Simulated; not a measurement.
# Rb5H5, r2SCAN: a self-consistent calculation at fixed positions

Program: an electronic-structure code (development build), plane waves with its own PAW datasets. The cell is a slab in vacuum. It was generated, and needn't be a real material.

## Input

Lengths are in Å, energies in eV and positions fractional. Keys for the starting density, mixing and convergence are left out.

```yaml
crystal:
  lattice:
    - [4.355781, 0.0, 0.0]
    - [2.180258, -3.776179, 0.0]
    - [0.0, 0.0, 25.317215]
  atoms:
    - { symbol: Rb, position: [0.14844, 0.022508, 0.022978] }
    - { symbol: Rb, position: [0.540241, 0.298945, 0.175924] }
    - { symbol: Rb, position: [0.856219, 0.683077, 0.296214] }
    - { symbol: Rb, position: [0.231727, 0.955814, 0.455607] }
    - { symbol: Rb, position: [0.587054, 0.303583, 0.58423] }
    - { symbol: H, position: [0.718857, 0.813174, 0.116131] }
    - { symbol: H, position: [0.160011, 0.993284, 0.229016] }
    - { symbol: H, position: [0.435851, 0.335197, 0.386733] }
    - { symbol: H, position: [0.850112, 0.75673, 0.510371] }
    - { symbol: H, position: [0.201991, 0.987613, 0.645719] }
kpoints:
  mp_grid: { grid: [5, 5, 1], shift: [0.0, 0.0, 0.0] }
magnetization:
  spin_polarized: false
scf:
  occupations: { method: fermi_dirac }
  lower_state_search: "off"
hamiltonian:
  pseudopotentials: { kind: paw }
  xc: r2scan
basis:
  ecutwfc: 500
```

## Result

- Free energy: -16469.4538 eV per cell, -1646.9454 eV per atom (its zero depends on the PAW datasets)
- Energy extrapolated to zero smearing: -16469.3877 eV per cell
- Valence electrons: 50
- k-points at the start of the run: 13
- Spin: not polarised

Electrons near each atom are the smooth valence density's integral over a sphere (radii in Å: Rb 1.40, H 0.66). The spheres may overlap, only waves up to 11 Å⁻¹ are summed, and the values aren't ionic charges.

| Atom | Electrons |
|---|---|
| Rb 1 | 7.44 |
| Rb 2 | 7.49 |
| Rb 3 | 7.45 |
| Rb 4 | 7.47 |
| Rb 5 | 7.45 |
| H 6 | 0.60 |
| H 7 | 0.62 |
| H 8 | 0.58 |
| H 9 | 0.61 |
| H 10 | 0.54 |

Long-wave Fourier components of the smooth valence density, as its integral over the cell times exp(-iG·r), in electrons:

| h k l | d, Å | Re | Im |
|---|---|---|---|
| 0 0 1 | 25.317 | -7.55 | -17.1 |
| 0 0 2 | 12.659 | 7.21 | -8.92 |
| 0 0 3 | 8.439 | -0.39 | 4.79 |
| 0 0 4 | 6.329 | 5.13 | -2.34 |
| 0 0 5 | 5.063 | 7.52 | -4.43 |
| 0 0 6 | 4.220 | 3.85 | 4.76 |
| 0 1 0 | 3.776 | 6.66 | -3.27 |
| 1 1 0 | 3.774 | 5.58 | -0.27 |
| 1 0 0 | 3.772 | -2.34 | -1.59 |
| 0 1 1 | 3.735 | 4.75 | -0.89 |
| 0 1 -1 | 3.735 | -1.04 | -1.39 |
| 1 1 1 | 3.733 | 1.64 | 1.78 |
| 1 1 -1 | 3.733 | -2.54 | -5.67 |
| 1 0 1 | 3.731 | 4.88 | -2.42 |

This state isn't known to be the ground state.
